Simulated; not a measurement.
# Cs2Ni2Cl6, PBE: a self-consistent calculation at fixed positions

Program: an electronic-structure code (development build), plane waves with its own PAW datasets. The cell is disordered. It was generated, and needn't be a real material.

## Input

Lengths are in Å, energies in eV and positions fractional. Keys for the starting density, mixing and convergence are left out.

```yaml
crystal:
  lattice:
    - [6.141519, 0.050303, 0.29886]
    - [-1.178945, 7.469625, 0.454036]
    - [-0.17565, 0.037102, 6.590997]
  atoms:
    - { symbol: Cs, position: [0.102382, 0.176961, 0.081304] }
    - { symbol: Cs, position: [0.530645, 0.788483, 0.898306] }
    - { symbol: Ni, position: [0.593502, 0.086016, 0.397922] }
    - { symbol: Ni, position: [0.279382, 0.752972, 0.406474] }
    - { symbol: Cl, position: [0.968493, 0.934342, 0.547243] }
    - { symbol: Cl, position: [0.62699, 0.253672, 0.831815] }
    - { symbol: Cl, position: [0.626775, 0.397095, 0.168977] }
    - { symbol: Cl, position: [0.704126, 0.612716, 0.446173] }
    - { symbol: Cl, position: [0.960303, 0.434244, 0.643491] }
    - { symbol: Cl, position: [0.370116, 0.419602, 0.619797] }
kpoints:
  mp_grid: { grid: [3, 3, 3], shift: [0.5, 0.0, 0.5] }
magnetization:
  spin_polarized: false
scf:
  occupations: { method: fermi_dirac }
  lower_state_search: "off"
hamiltonian:
  pseudopotentials: { kind: paw }
  xc: pbe
basis:
  ecutwfc: 420
```

## Result

- Free energy: -29497.3772 eV per cell, -2949.7377 eV per atom (its zero depends on the PAW datasets)
- Energy extrapolated to zero smearing: -29497.1188 eV per cell
- Valence electrons: 96
- k-points at the start of the run: 14
- Spin: not polarised

Electrons near each atom are the smooth valence density's integral over a sphere (radii in Å: Cs 1.40, Ni 1.38, Cl 1.28). The spheres may overlap, only waves up to 11 Å⁻¹ are summed, and the values aren't ionic charges.

| Atom | Electrons |
|---|---|
| Cs 1 | 6.69 |
| Cs 2 | 6.69 |
| Ni 3 | 16.85 |
| Ni 4 | 16.87 |
| Cl 5 | 6.11 |
| Cl 6 | 6.16 |
| Cl 7 | 6.13 |
| Cl 8 | 6.11 |
| Cl 9 | 6.10 |
| Cl 10 | 6.12 |

Long-wave Fourier components of the smooth valence density, as its integral over the cell times exp(-iG·r), in electrons:

| h k l | d, Å | Re | Im |
|---|---|---|---|
| 0 1 0 | 7.476 | 4.51 | -0.29 |
| 0 0 1 | 6.574 | -29.9 | -9.87 |
| 1 0 0 | 6.081 | -20.5 | 2.70 |
| 0 1 1 | 5.127 | -0.43 | -23.0 |
| 1 -1 0 | 5.097 | -20.3 | 0.95 |
| 0 1 -1 | 4.766 | -8.75 | -3.78 |
| 1 0 1 | 4.538 | 2.15 | 11.8 |
| 1 1 0 | 4.412 | 13.4 | 3.82 |
| 1 0 -1 | 4.394 | 7.26 | -3.87 |
| 1 -1 -1 | 4.074 | 21.4 | -10.4 |
| 1 -1 1 | 3.984 | 14.6 | 11.9 |
| 1 1 1 | 3.783 | -5.48 | -20.3 |
| 0 2 0 | 3.738 | -8.34 | -3.49 |
| 1 1 -1 | 3.555 | -6.10 | -7.23 |

This state isn't known to be the ground state.
